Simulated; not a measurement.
# PdCa, r2SCAN: a self-consistent calculation at fixed positions

Program: an electronic-structure code (development build), plane waves with its own PAW datasets. The cell is a known structure type with other elements put in, at an estimated volume. It was generated, and needn't be a real material.

## Input

Lengths are in Å, energies in eV and positions fractional. Keys for the starting density, mixing and convergence are left out.

```yaml
crystal:
  lattice:
    - [3.42529, 0.0, 0.0]
    - [0.0, 3.42529, 0.0]
    - [0.0, 0.0, 3.42529]
  atoms:
    - { symbol: Pd, position: [0.0, 0.0, 0.0] }
    - { symbol: Ca, position: [0.5, 0.5, 0.5] }
kpoints:
  mp_grid: { grid: [5, 5, 5], shift: [0.0, 0.0, 0.0] }
magnetization:
  spin_polarized: false
scf:
  occupations: { method: fermi_dirac }
  lower_state_search: "off"
hamiltonian:
  pseudopotentials: { kind: paw }
  xc: r2scan
basis:
  ecutwfc: 500
```

## Result

- Free energy: -8808.8221 eV per cell, -4404.4110 eV per atom (its zero depends on the PAW datasets)
- Energy extrapolated to zero smearing: -8808.8215 eV per cell
- Valence electrons: 28
- k-points at the start of the run: 10
- Spin: not polarised

Electrons near each atom are the smooth valence density's integral over a sphere (radii in Å: Pd 1.40, Ca 1.40). The spheres may overlap, only waves up to 11 Å⁻¹ are summed, and the values aren't ionic charges.

| Atom | Electrons |
|---|---|
| Pd 1 | 17.32 |
| Ca 2 | 8.60 |

Long-wave Fourier components of the smooth valence density, as its integral over the cell times exp(-iG·r), in electrons:

| h k l | d, Å | Re | Im |
|---|---|---|---|
| 0 0 1 | 3.425 | 6.67 | 0.00 |
| 0 1 0 | 3.425 | 6.67 | 0.00 |
| 1 0 0 | 3.425 | 6.67 | 0.00 |
| 0 1 1 | 2.422 | 14.1 | 0.00 |
| 0 1 -1 | 2.422 | 14.1 | 0.00 |
| 1 0 1 | 2.422 | 14.1 | 0.00 |
| 1 0 -1 | 2.422 | 14.1 | 0.00 |
| 1 1 0 | 2.422 | 14.1 | 0.00 |
| 1 -1 0 | 2.422 | 14.1 | 0.00 |
| 1 1 1 | 1.978 | 3.67 | 0.00 |
| 1 1 -1 | 1.978 | 3.67 | 0.00 |
| 1 -1 1 | 1.978 | 3.67 | 0.00 |
| 1 -1 -1 | 1.978 | 3.67 | 0.00 |
| 0 0 2 | 1.713 | 8.38 | 0.00 |

This state isn't known to be the ground state.
